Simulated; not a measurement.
# In2Te4Ag2, r2SCAN: a self-consistent calculation at fixed positions

Program: an electronic-structure code (development build), plane waves with its own PAW datasets. The cell is a known structure type with other elements put in, at an estimated volume, with no exact symmetry. It was generated, and needn't be a real material.

## Input

Lengths are in Å, energies in eV and positions fractional. Keys for the starting density, mixing and convergence are left out.

```yaml
crystal:
  lattice:
    - [-1.294e-05, 6.32803624, -0.00029156]
    - [6.32845815, -1.294e-05, 0.00013632]
    - [3.16408877, 3.16429674, -6.18103517]
  atoms:
    - { symbol: In, position: [0.539452, 0.542181, 0.948396] }
    - { symbol: In, position: [0.307772, 0.772555, 0.439905] }
    - { symbol: Te, position: [0.382147, 0.418514, 0.723646] }
    - { symbol: Te, position: [0.600212, 0.092237, 0.272266] }
    - { symbol: Te, position: [0.882798, 0.899256, 0.721441] }
    - { symbol: Te, position: [0.127283, 0.587805, 0.225373] }
    - { symbol: Ag, position: [0.006202, 0.0067, 0.984627] }
    - { symbol: Ag, position: [0.751419, 0.228259, 0.503754] }
kpoints:
  mp_grid: { grid: [3, 3, 3], shift: [0.0, 0.0, 0.0] }
magnetization:
  spin_polarized: false
scf:
  occupations: { method: fermi_dirac }
  lower_state_search: "off"
hamiltonian:
  pseudopotentials: { kind: paw }
  xc: r2scan
basis:
  ecutwfc: 500
```

## Result

- Free energy: -54410.7362 eV per cell, -6801.3420 eV per atom (its zero depends on the PAW datasets)
- Energy extrapolated to zero smearing: -54410.7356 eV per cell
- Valence electrons: 128
- k-points at the start of the run: 14
- Spin: not polarised

Electrons near each atom are the smooth valence density's integral over a sphere (radii in Å: In 1.40, Te 1.40, Ag 1.40). The spheres may overlap, only waves up to 11 Å⁻¹ are summed, and the values aren't ionic charges.

| Atom | Electrons |
|---|---|
| In 1 | 11.58 |
| In 2 | 11.80 |
| Te 3 | 14.28 |
| Te 4 | 14.45 |
| Te 5 | 14.34 |
| Te 6 | 14.20 |
| Ag 7 | 18.03 |
| Ag 8 | 18.24 |

Long-wave Fourier components of the smooth valence density, as the integral over the cell of the density times exp(-iG·r), in electrons:

| h k l | d, Å | Re | Im |
|---|---|---|---|
| 0 0 1 | 6.181 | -4.40 | 1.39 |
| 0 1 0 | 5.633 | 9.09 | -2.75 |
| 1 0 1 | 5.633 | 6.48 | -7.03 |
| 0 1 1 | 5.633 | 1.61 | 7.50 |
| 1 0 0 | 5.633 | 1.19 | 6.87 |
| 1 -1 0 | 4.475 | 0.43 | 12.3 |
| 1 1 1 | 4.475 | -0.97 | 7.36 |
| 1 -1 1 | 3.625 | 40.8 | 45.3 |
| 1 1 2 | 3.625 | 53.6 | -35.9 |
| 1 1 0 | 3.624 | 42.7 | 34.1 |
| 1 -1 -1 | 3.624 | 40.3 | -53.1 |
| 1 0 2 | 3.453 | 7.40 | 1.53 |
| 0 1 -1 | 3.453 | -0.89 | 11.2 |
| 0 1 2 | 3.453 | 6.91 | -3.46 |

This state isn't known to be the ground state.
